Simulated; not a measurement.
# Lu4N4, r2SCAN: a self-consistent calculation at fixed positions

Program: an electronic-structure code (development build), plane waves with its own PAW datasets. The cell is strained, with displaced atoms. It was generated, and needn't be a real material.

## Input

Lengths are in Å, energies in eV and positions fractional. Keys for the starting density, mixing and convergence are left out.

```yaml
crystal:
  lattice:
    - [-2.4853, 4.712859, 2.279512]
    - [2.427888, -2.414305, 4.617364]
    - [2.384538, 2.31903, -0.025963]
  atoms:
    - { symbol: Lu, position: [0.994625, 0.006102, 0.023796] }
    - { symbol: Lu, position: [0.963878, 0.490235, 0.490201] }
    - { symbol: Lu, position: [0.445025, 0.742505, 0.780577] }
    - { symbol: Lu, position: [0.517545, 0.253324, 0.249165] }
    - { symbol: "N", position: [0.2681, 0.369401, 0.850638] }
    - { symbol: "N", position: [0.237639, 0.853441, 0.445814] }
    - { symbol: "N", position: [0.7752, 0.125839, 0.620276] }
    - { symbol: "N", position: [0.764409, 0.641527, 0.130644] }
kpoints:
  mp_grid: { grid: [4, 3, 6], shift: [0.0, 0.5, 0.5] }
magnetization:
  spin_polarized: false
scf:
  occupations: { method: fermi_dirac }
  lower_state_search: "off"
hamiltonian:
  pseudopotentials: { kind: paw }
  xc: r2scan
basis:
  ecutwfc: 500
```

## Result

- Free energy: -60529.0219 eV per cell, -7566.1277 eV per atom (its zero depends on the PAW datasets)
- Energy extrapolated to zero smearing: -60529.0217 eV per cell
- Valence electrons: 120
- k-points at the start of the run: 36
- Spin: not polarised

Electrons near each atom are the smooth valence density's integral over a sphere (radii in Å: Lu 1.40, N 1.02). The spheres may overlap, only waves up to 11 Å⁻¹ are summed, and the values aren't ionic charges.

| Atom | Electrons |
|---|---|
| Lu 1 | 23.27 |
| Lu 2 | 23.34 |
| Lu 3 | 23.35 |
| Lu 4 | 23.12 |
| N 5 | 4.95 |
| N 6 | 5.03 |
| N 7 | 5.02 |
| N 8 | 4.97 |

Long-wave Fourier components of the smooth valence density, as the integral over the cell of the density times exp(-iG·r), in electrons:

| h k l | d, Å | Re | Im |
|---|---|---|---|
| 0 1 0 | 5.614 | -1.51 | -1.57 |
| 1 0 0 | 5.471 | 1.86 | 0.63 |
| 1 -1 0 | 4.421 | -6.81 | -2.55 |
| 1 1 0 | 3.555 | 11.2 | -3.24 |
| 0 0 1 | 3.209 | 1.82 | -2.46 |
| 1 0 1 | 3.154 | 6.40 | -6.13 |
| 0 1 1 | 2.861 | -0.24 | 1.82 |
| 1 -1 1 | 2.829 | 0.85 | 1.70 |
| 0 2 0 | 2.807 | -1.98 | -0.16 |
| 1 -2 0 | 2.749 | 51.7 | 7.79 |
| 2 0 0 | 2.735 | 46.6 | 16.9 |
| 0 1 -1 | 2.717 | 51.9 | 4.15 |
| 2 -1 0 | 2.698 | 12.9 | -1.54 |
| 1 1 1 | 2.676 | 50.1 | 5.87 |

This state isn't known to be the ground state.
